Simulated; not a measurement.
# O2Bi2F2Ca2S, PBE: a self-consistent calculation at fixed positions

Program: an electronic-structure code (development build), plane waves with its own PAW datasets. The cell is a crystal's, with a point defect. It was generated, and needn't be a real material.

## Input

Lengths are in Å, energies in eV and positions fractional. Keys for the starting density, mixing and convergence are left out.

```yaml
crystal:
  lattice:
    - [2.741024, 2.666739, 0.089006]
    - [2.741827, -2.667542, -0.071173]
    - [-0.045212, -0.406126, -13.962627]
  atoms:
    - { symbol: O, position: [0.194706, 0.227277, 0.993574] }
    - { symbol: O, position: [0.692701, 0.76432, 0.004449] }
    - { symbol: Bi, position: [0.310388, 0.71284, 0.917843] }
    - { symbol: Bi, position: [0.747093, 0.180636, 0.094935] }
    - { symbol: F, position: [0.3019, 0.295434, 0.487728] }
    - { symbol: F, position: [0.726819, 0.755695, 0.497861] }
    - { symbol: Ca, position: [0.236945, 0.766098, 0.58955] }
    - { symbol: Ca, position: [0.759445, 0.253525, 0.401627] }
    - { symbol: S, position: [0.776499, 0.459034, 0.791243] }
kpoints:
  mp_grid: { grid: [5, 5, 2], shift: [0.5, 0.0, 0.5] }
magnetization:
  spin_polarized: false
scf:
  occupations: { method: fermi_dirac }
  lower_state_search: "off"
hamiltonian:
  pseudopotentials: { kind: paw }
  xc: pbe
basis:
  ecutwfc: 420
```

## Result

- Free energy: -32082.8230 eV per cell, -3564.7581 eV per atom (its zero depends on the PAW datasets)
- Energy extrapolated to zero smearing: -32082.7941 eV per cell
- Valence electrons: 82
- k-points at the start of the run: 25
- Spin: not polarised

Electrons near each atom are the smooth valence density's integral over a sphere (radii in Å: O 0.95, Bi 1.40, F 0.96, Ca 1.40, S 1.32). The spheres may overlap, only waves up to 11 Å⁻¹ are summed, and the values aren't ionic charges.

| Atom | Electrons |
|---|---|
| O 1 | 5.68 |
| O 2 | 5.86 |
| Bi 3 | 13.12 |
| Bi 4 | 12.74 |
| F 5 | 6.74 |
| F 6 | 6.74 |
| Ca 7 | 8.39 |
| Ca 8 | 8.47 |
| S 9 | 5.17 |

Long-wave Fourier components of the smooth valence density, as its integral over the cell times exp(-iG·r), in electrons:

| h k l | d, Å | Re | Im |
|---|---|---|---|
| 0 0 1 | 13.944 | 8.15 | 3.66 |
| 0 0 2 | 6.972 | 37.8 | 3.52 |
| 0 0 3 | 4.648 | -4.31 | -4.21 |
| 0 1 0 | 3.822 | -1.55 | 0.08 |
| 1 0 0 | 3.820 | -5.08 | 4.50 |
| 1 0 -1 | 3.729 | -14.3 | 1.65 |
| 0 1 1 | 3.722 | -13.0 | -5.89 |
| 0 1 -1 | 3.651 | 18.3 | 6.30 |
| 1 0 1 | 3.641 | 12.2 | 0.20 |
| 0 0 4 | 3.486 | 3.41 | 0.30 |
| 1 0 -2 | 3.418 | -8.41 | -1.54 |
| 0 1 2 | 3.406 | 1.08 | -4.49 |
| 0 1 -2 | 3.299 | 4.55 | 10.3 |
| 1 0 2 | 3.286 | -0.83 | -6.26 |

This state isn't known to be the ground state.
